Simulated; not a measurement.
# GeAg, r2SCAN: a self-consistent calculation at fixed positions

Program: an electronic-structure code (development build), plane waves with its own PAW datasets. The system is an isolated atom, molecule or cluster in a periodic box.

## Input

Lengths are in Å, energies in eV and positions fractional. Keys for the starting density, mixing and convergence are left out.

```yaml
crystal:
  lattice:
    - [11.986507, 0.0, 0.0]
    - [0.0, 12.314327, 0.0]
    - [0.0, 0.0, 9.52851]
  atoms:
    - { symbol: Ge, position: [0.222539, 0.550785, 0.026957] }
    - { symbol: Ag, position: [0.149558, 0.358002, 0.037853] }
kpoints:
  mp_grid: { grid: [1, 1, 1], shift: [0.0, 0.0, 0.0] }
magnetization:
  spin_polarized: false
scf:
  occupations: { method: fermi_dirac, width: 0.051 }
  lower_state_search: "off"
hamiltonian:
  pseudopotentials: { kind: paw }
  xc: r2scan
basis:
  ecutwfc: 500
```

## Result

- Free energy: -11901.5751 eV per cell, -5950.7876 eV per atom (its zero depends on the PAW datasets)
- Energy extrapolated to zero smearing: -11901.5178 eV per cell
- Valence electrons: 33
- k-points at the start of the run: 1
- Spin: not polarised

Electrons near each atom are the smooth valence density's integral over a sphere (radii in Å: Ge 1.40, Ag 1.40). The spheres may overlap, only waves up to 11 Å⁻¹ are summed, and the values aren't ionic charges.

| Atom | Electrons |
|---|---|
| Ge 1 | 12.43 |
| Ag 2 | 17.95 |

Long-wave Fourier components of the smooth valence density, as its integral over the cell times exp(-iG·r), in electrons:

| h k l | d, Å | Re | Im |
|---|---|---|---|
| 0 1 0 | 12.314 | -24.6 | -10.1 |
| 1 0 0 | 11.986 | 13.2 | -28.3 |
| 0 0 1 | 9.528 | 30.8 | -6.51 |
| 1 1 0 | 8.589 | -16.1 | 14.0 |
| 1 -1 0 | 8.589 | -1.63 | 29.0 |
| 0 1 1 | 7.536 | -25.5 | -4.61 |
| 0 1 -1 | 7.536 | -20.4 | -14.0 |
| 1 0 1 | 7.459 | 6.77 | -29.2 |
| 1 0 -1 | 7.459 | 17.8 | -23.6 |
| 1 1 1 | 6.380 | -12.6 | 16.9 |
| 1 1 -1 | 6.380 | -17.2 | 9.40 |
| 1 -1 1 | 6.380 | 4.17 | 27.0 |
| 1 -1 -1 | 6.380 | -7.38 | 27.1 |
| 0 2 0 | 6.157 | 6.49 | 9.39 |

This state isn't known to be the ground state.
